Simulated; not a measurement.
# Ag3Y3Ge3, PBE: a self-consistent calculation at fixed positions

Program: an electronic-structure code (development build), plane waves with its own PAW datasets. The cell is a known structure type with other elements put in, at an estimated volume. It was generated, and needn't be a real material.

## Input

Lengths are in Å, energies in eV and positions fractional. Keys for the starting density, mixing and convergence are left out.

```yaml
crystal:
  lattice:
    - [7.066713, 0.0, 0.0]
    - [-3.533356, 6.119953, 0.0]
    - [0.0, 0.0, 4.090043]
  atoms:
    - { symbol: Ag, position: [0.0, 0.0, 0.0] }
    - { symbol: "Y", position: [0.5867, 0.0, 0.0] }
    - { symbol: "Y", position: [0.4133, 0.4133, 0.0] }
    - { symbol: "Y", position: [0.0, 0.5867, 0.0] }
    - { symbol: Ge, position: [0.2467, 0.0, 0.5] }
    - { symbol: Ge, position: [0.7533, 0.7533, 0.5] }
    - { symbol: Ge, position: [0.0, 0.2467, 0.5] }
    - { symbol: Ag, position: [0.3333, 0.6667, 0.5] }
    - { symbol: Ag, position: [0.6667, 0.3333, 0.5] }
kpoints:
  mp_grid: { grid: [3, 3, 5], shift: [0.0, 0.0, 0.5] }
magnetization:
  spin_polarized: false
scf:
  occupations: { method: fermi_dirac }
  lower_state_search: "off"
hamiltonian:
  pseudopotentials: { kind: paw }
  xc: pbe
basis:
  ecutwfc: 420
```

## Result

- Free energy: -47206.1000 eV per cell, -5245.1222 eV per atom (its zero depends on the PAW datasets)
- Energy extrapolated to zero smearing: -47206.0455 eV per cell
- Valence electrons: 132
- k-points at the start of the run: 12
- Spin: not polarised

Electrons near each atom are the smooth valence density's integral over a sphere (radii in Å: Ag 1.40, Y 1.40, Ge 1.40). The spheres may overlap, only waves up to 11 Å⁻¹ are summed, and the values aren't ionic charges.

| Atom | Electrons |
|---|---|
| Ag 1 | 18.37 |
| Y 2 | 8.95 |
| Y 3 | 8.95 |
| Y 4 | 8.95 |
| Ge 5 | 13.00 |
| Ge 6 | 13.00 |
| Ge 7 | 13.00 |
| Ag 8 | 18.36 |
| Ag 9 | 18.36 |

Long-wave Fourier components of the smooth valence density, as its integral over the cell times exp(-iG·r), in electrons:

| h k l | d, Å | Re | Im |
|---|---|---|---|
| 0 1 0 | 6.120 | 6.77 | 0.00 |
| 1 0 0 | 6.120 | 6.77 | 0.00 |
| 1 -1 0 | 6.120 | 6.75 | 0.00 |
| 0 0 1 | 4.090 | -27.6 | 0.00 |
| 1 1 0 | 3.533 | 24.2 | -8.76 |
| 2 -1 0 | 3.533 | 24.2 | 8.76 |
| 1 -2 0 | 3.533 | 24.2 | -8.76 |
| 0 1 1 | 3.401 | 12.3 | 0.00 |
| 0 1 -1 | 3.401 | 12.3 | 0.00 |
| 1 0 1 | 3.401 | 12.3 | 0.00 |
| 1 0 -1 | 3.401 | 12.3 | 0.00 |
| 1 -1 1 | 3.401 | 12.4 | 0.00 |
| 1 -1 -1 | 3.401 | 12.4 | 0.00 |
| 0 2 0 | 3.060 | 0.36 | 0.00 |

This state isn't known to be the ground state.
